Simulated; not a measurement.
# TbO2, PBE +U with spin-orbit coupling: a self-consistent calculation at fixed positions

Program: an electronic-structure code (development build), plane waves with its own PAW datasets. The cell is a known structure type with other elements put in, at an estimated volume. It was generated, and needn't be a real material.

## Input

Lengths are in Å, energies in eV and positions fractional. Keys for the starting density, mixing and convergence are left out.

```yaml
crystal:
  lattice:
    - [0.0, 2.5741936, 2.5741936]
    - [2.5741936, 0.0, 2.5741936]
    - [2.5741936, 2.5741936, 0.0]
  atoms:
    - { symbol: Tb, position: [0.0, 0.0, 0.0] }
    - { symbol: O, position: [0.25, 0.25, 0.25] }
    - { symbol: O, position: [0.75, 0.75, 0.75] }
kpoints:
  mp_grid: { grid: [6, 6, 6], shift: [0.0, 0.0, 0.0] }
magnetization:
  noncollinear: true
  spin_orbit: true
scf:
  occupations: { method: fermi_dirac, width: 0.0109 }
hamiltonian:
  pseudopotentials: { kind: paw_fr }
  xc: pbe
  hubbard:
    projectors: all-electron-ortho-atomic
    sites: [{ species: Tb, l: f, u_eff: 5.88 }]
basis:
  ecutwfc: 420
```

## Result

- Free energy: -11086.3134 eV per cell, -3695.4378 eV per atom (its zero depends on the PAW datasets)
- Energy extrapolated to zero smearing: -11086.3120 eV per cell
- Valence electrons: 31
- k-points at the start of the run: 112 (the crystal's symmetry wasn't imposed)
- Spin: spinor wavefunctions, with every site's spin moment under 0.01 μB

Electrons near each atom are the smooth valence density's integral over a sphere (radii in Å: Tb 1.40, O 0.95). The spheres may overlap, only waves up to 11 Å⁻¹ are summed, and the values aren't ionic charges.

| Atom | Electrons |
|---|---|
| Tb 1 | 17.21 |
| O 2 | 5.71 |
| O 3 | 5.71 |

Eigenvalues of the Hubbard occupation matrices (spin and orbital together):

- Tb 1 4f: 0.02 0.02 0.02 0.02 0.05 0.05 0.97 0.97 0.99 0.99 0.99 0.99 1.00 1.00

Long-wave Fourier components of the smooth valence density, as its integral over the cell times exp(-iG·r), in electrons:

| h k l | d, Å | Re | Im |
|---|---|---|---|
| 0 0 1 | 2.972 | 11.5 | 0.00 |
| 0 1 0 | 2.972 | 11.5 | 0.00 |
| 1 0 0 | 2.972 | 11.5 | 0.00 |
| 1 1 1 | 2.972 | 11.5 | 0.00 |
| 0 1 1 | 2.574 | 2.07 | 0.00 |
| 1 0 1 | 2.574 | 2.07 | 0.00 |
| 1 1 0 | 2.574 | 2.07 | 0.00 |
| 0 1 -1 | 1.820 | 11.8 | 0.00 |
| 1 0 -1 | 1.820 | 11.8 | 0.00 |
| 1 1 2 | 1.820 | 11.9 | 0.00 |
| 1 2 1 | 1.820 | 11.9 | 0.00 |
| 1 -1 0 | 1.820 | 11.8 | 0.00 |
| 2 1 1 | 1.820 | 11.9 | 0.00 |
| 0 1 2 | 1.552 | 4.91 | 0.00 |

A later search on this cell and these settings reached a state 1802 meV per atom lower, so the state above isn't the ground state. An open f shell has many self-consistent states, and a run often ends in a higher one.
